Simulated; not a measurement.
# F4Br4Ga4, a composed functional: a self-consistent calculation at fixed positions

Program: an electronic-structure code (development build), plane waves with its own PAW datasets. The cell is a known structure type with other elements put in, then strained and with its atoms displaced. It was generated, and needn't be a real material.

## Input

Lengths are in Å, energies in eV and positions fractional. Keys for the starting density, mixing and convergence are left out.

```yaml
crystal:
  lattice:
    - [6.172714, 0.02155, -0.093532]
    - [0.015355, 4.334553, 0.062011]
    - [-0.154757, 0.143997, 9.642424]
  atoms:
    - { symbol: F, position: [0.376356, 0.181513, 0.496681] }
    - { symbol: F, position: [0.13234, 0.724964, 0.024143] }
    - { symbol: F, position: [0.909742, 0.291484, 0.967081] }
    - { symbol: F, position: [0.590217, 0.738948, 0.498206] }
    - { symbol: Br, position: [0.381702, 0.225396, 0.840872] }
    - { symbol: Br, position: [0.1081, 0.730803, 0.375026] }
    - { symbol: Br, position: [0.906749, 0.254229, 0.657667] }
    - { symbol: Br, position: [0.591671, 0.791526, 0.140939] }
    - { symbol: Ga, position: [0.222606, 0.276715, 0.094332] }
    - { symbol: Ga, position: [0.268698, 0.713168, 0.579699] }
    - { symbol: Ga, position: [0.70518, 0.251075, 0.415823] }
    - { symbol: Ga, position: [0.815903, 0.743858, 0.92426] }
kpoints:
  mp_grid: { grid: [3, 4, 2], shift: [0.0, 0.5, 0.5] }
magnetization:
  spin_polarized: false
scf:
  occupations: { method: fermi_dirac, width: 0.0177 }
  lower_state_search: "off"
hamiltonian:
  pseudopotentials: { kind: paw }
  xc: { exchange: { b88: 0.58, rpbe: 0.42 }, correlation: lyp }
basis:
  ecutwfc: 420
```

## Result

- Free energy: -29580.6729 eV per cell, -2465.0561 eV per atom (its zero depends on the PAW datasets)
- Energy extrapolated to zero smearing: -29580.6711 eV per cell
- Valence electrons: 108
- k-points at the start of the run: 12
- Spin: not polarised

Electrons near each atom are the smooth valence density's integral over a sphere (radii in Å: F 0.96, Br 1.40, Ga 1.40). The spheres may overlap, only waves up to 11 Å⁻¹ are summed, and the values aren't ionic charges.

| Atom | Electrons |
|---|---|
| F 1 | 6.66 |
| F 2 | 6.69 |
| F 3 | 6.68 |
| F 4 | 6.65 |
| Br 5 | 5.98 |
| Br 6 | 6.17 |
| Br 7 | 6.00 |
| Br 8 | 6.01 |
| Ga 9 | 11.62 |
| Ga 10 | 11.78 |
| Ga 11 | 11.55 |
| Ga 12 | 11.63 |

Long-wave Fourier components of the smooth valence density, as its integral over the cell times exp(-iG·r), in electrons:

| h k l | d, Å | Re | Im |
|---|---|---|---|
| 0 0 1 | 9.636 | -1.04 | -0.14 |
| 1 0 0 | 6.170 | 1.92 | -4.76 |
| 1 0 -1 | 5.272 | 20.2 | -2.75 |
| 1 0 1 | 5.124 | 17.8 | 4.12 |
| 0 0 2 | 4.818 | 41.3 | 0.31 |
| 0 1 0 | 4.333 | -3.79 | 0.20 |
| 0 1 1 | 3.996 | -7.66 | -0.44 |
| 0 1 -1 | 3.909 | 2.23 | 0.71 |
| 1 0 -2 | 3.857 | 27.3 | -2.98 |
| 1 0 2 | 3.741 | -25.8 | -0.10 |
| 1 1 0 | 3.559 | -4.43 | 2.97 |
| 1 -1 0 | 3.533 | -5.82 | 0.38 |
| 1 -1 -1 | 3.363 | 20.5 | 0.71 |
| 1 1 1 | 3.345 | -21.8 | 2.28 |

This state isn't known to be the ground state.
